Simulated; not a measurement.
# TlS4Ag, a composed functional: a self-consistent calculation at fixed positions

Program: an electronic-structure code (development build), plane waves with its own PAW datasets. The cell is a known structure type with other elements put in, then strained and with its atoms displaced. It was generated, and needn't be a real material.

## Input

Lengths are in Å, energies in eV and positions fractional. Keys for the starting density, mixing and convergence are left out.

```yaml
crystal:
  lattice:
    - [0.133514, -0.119689, 4.315278]
    - [5.750629, -5.704474, 2.493294]
    - [5.687209, 5.774568, -2.139312]
  atoms:
    - { symbol: Tl, position: [0.001919, 0.001278, 0.987315] }
    - { symbol: S, position: [0.412654, 0.015354, 0.287702] }
    - { symbol: S, position: [0.560837, 0.289631, 0.989696] }
    - { symbol: S, position: [0.155983, 0.985201, 0.722164] }
    - { symbol: S, position: [0.858491, 0.710556, 0.016013] }
    - { symbol: Ag, position: [0.758963, 0.493529, 0.520485] }
kpoints:
  mp_grid: { grid: [3, 1, 1], shift: [0, 0, 0] }
magnetization:
  spin_polarized: false
scf:
  occupations: { method: gaussian, width: 0.0521 }
hamiltonian:
  pseudopotentials: { kind: paw }
  xc:
    exchange: pbe
    correlation: pbe
    exx: { coeff: 0.121, omega: 0.192 }
basis:
  ecutwfc: 420
```

## Result

The hybrid ran on the mesh above. Its free energy and density were then corrected to a 5×3×3 mesh, by adding the change that a PBE run showed between the two meshes.

- Free energy: -22637.3814 eV per cell, -3772.8969 eV per atom (its zero depends on the PAW datasets)
- Valence electrons: 56
- k-points at the start of the run: 2
- Spin: not polarised

Electrons near each atom are the smooth valence density's integral over a sphere (radii in Å: Tl 1.40, S 1.32, Ag 1.40). The spheres may overlap, only waves up to 11 Å⁻¹ are summed, and the values aren't ionic charges.

| Atom | Electrons |
|---|---|
| Tl 1 | 11.23 |
| S 2 | 4.85 |
| S 3 | 4.92 |
| S 4 | 4.96 |
| S 5 | 4.83 |
| Ag 6 | 17.62 |

Long-wave Fourier components of the smooth valence density, as its integral over the cell times exp(-iG·r), in electrons:

| h k l | d, Å | Re | Im |
|---|---|---|---|
| 0 0 1 | 8.109 | 2.75 | 3.08 |
| 0 1 0 | 7.989 | 2.17 | -0.83 |
| 0 1 1 | 5.710 | 22.4 | -0.63 |
| 0 1 -1 | 5.673 | 22.5 | 1.74 |
| 1 1 0 | 4.113 | 6.51 | -15.1 |
| 1 1 -1 | 4.101 | 5.16 | 13.3 |
| 0 0 2 | 4.055 | 23.5 | -2.24 |
| 0 2 0 | 3.995 | 24.1 | 1.08 |
| 1 0 0 | 3.951 | 7.30 | 13.8 |
| 1 0 -1 | 3.947 | 7.61 | -14.9 |
| 0 1 2 | 3.625 | -12.1 | 4.68 |
| 0 1 -2 | 3.606 | -14.4 | -5.95 |
| 0 2 1 | 3.593 | -14.5 | 1.37 |
| 0 2 -1 | 3.574 | -11.3 | -3.85 |

This state isn't known to be the ground state.
